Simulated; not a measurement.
# OH, revPBE: a self-consistent calculation at fixed positions

Program: an electronic-structure code (development build), plane waves with its own PAW datasets. The system is an isolated atom, molecule or cluster in a periodic box.

## Input

Lengths are in Å, energies in eV and positions fractional. Keys for the starting density, mixing and convergence are left out.

```yaml
crystal:
  lattice:
    - [9.898235, 0.0, 0.0]
    - [0.0, 9.310864, 0.0]
    - [0.0, 0.0, 10.161072]
  atoms:
    - { symbol: O, position: [0.535276037, 0.480800916, 0.530255429], spin: 1.0 }
    - { symbol: H, position: [0.464723963, 0.519199084, 0.469744571] }
kpoints:
  mp_grid: { grid: [1, 1, 1], shift: [0.0, 0.0, 0.0] }
magnetization:
  spin_polarized: true
scf:
  occupations: { method: fermi_dirac }
hamiltonian:
  pseudopotentials: { kind: paw }
  xc: revpbe
basis:
  ecutwfc: 420
```

## Result

- Free energy: -581.8777 eV per cell, -290.9388 eV per atom (its zero depends on the PAW datasets)
- Energy extrapolated to zero smearing: -581.8741 eV per cell
- Valence electrons: 7
- k-points at the start of the run: 1
- Spin: collinear
- Total spin moment of the cell: about 1.0 μB

Electrons near each atom are the smooth valence density's integral over a sphere (radii in Å: O 0.95, H 0.66). The spheres may overlap, only waves up to 11 Å⁻¹ are summed, and the values aren't ionic charges. The spin moments are the program's own, from other spheres that don't overlap.

| Atom | Electrons | Spin moment, μB |
|---|---|---|
| O 1 | 5.46 | 0.34 |
| H 2 | 0.98 | -0.01 |

Long-wave Fourier components of the smooth valence density, as its integral over the cell times exp(-iG·r), in electrons:

| h k l | d, Å | Re | Im |
|---|---|---|---|
| 0 0 1 | 10.161 | -6.65 | 1.03 |
| 1 0 0 | 9.898 | -6.60 | 1.20 |
| 0 1 0 | 9.311 | -6.64 | -0.65 |
| 1 0 1 | 7.090 | 5.98 | -2.11 |
| 1 0 -1 | 7.090 | 6.56 | -0.17 |
| 0 1 1 | 6.865 | 6.44 | -0.36 |
| 0 1 -1 | 6.865 | 6.18 | 1.60 |
| 1 1 0 | 6.782 | 6.41 | -0.53 |
| 1 -1 0 | 6.782 | 6.11 | -1.76 |
| 1 1 1 | 5.641 | -5.95 | 1.44 |
| 1 1 -1 | 5.641 | -6.26 | -0.45 |
| 1 -1 1 | 5.641 | -5.41 | 2.57 |
| 1 -1 -1 | 5.641 | -6.21 | 0.77 |
| 0 0 2 | 5.080 | 5.72 | -1.84 |

This state isn't known to be the ground state.
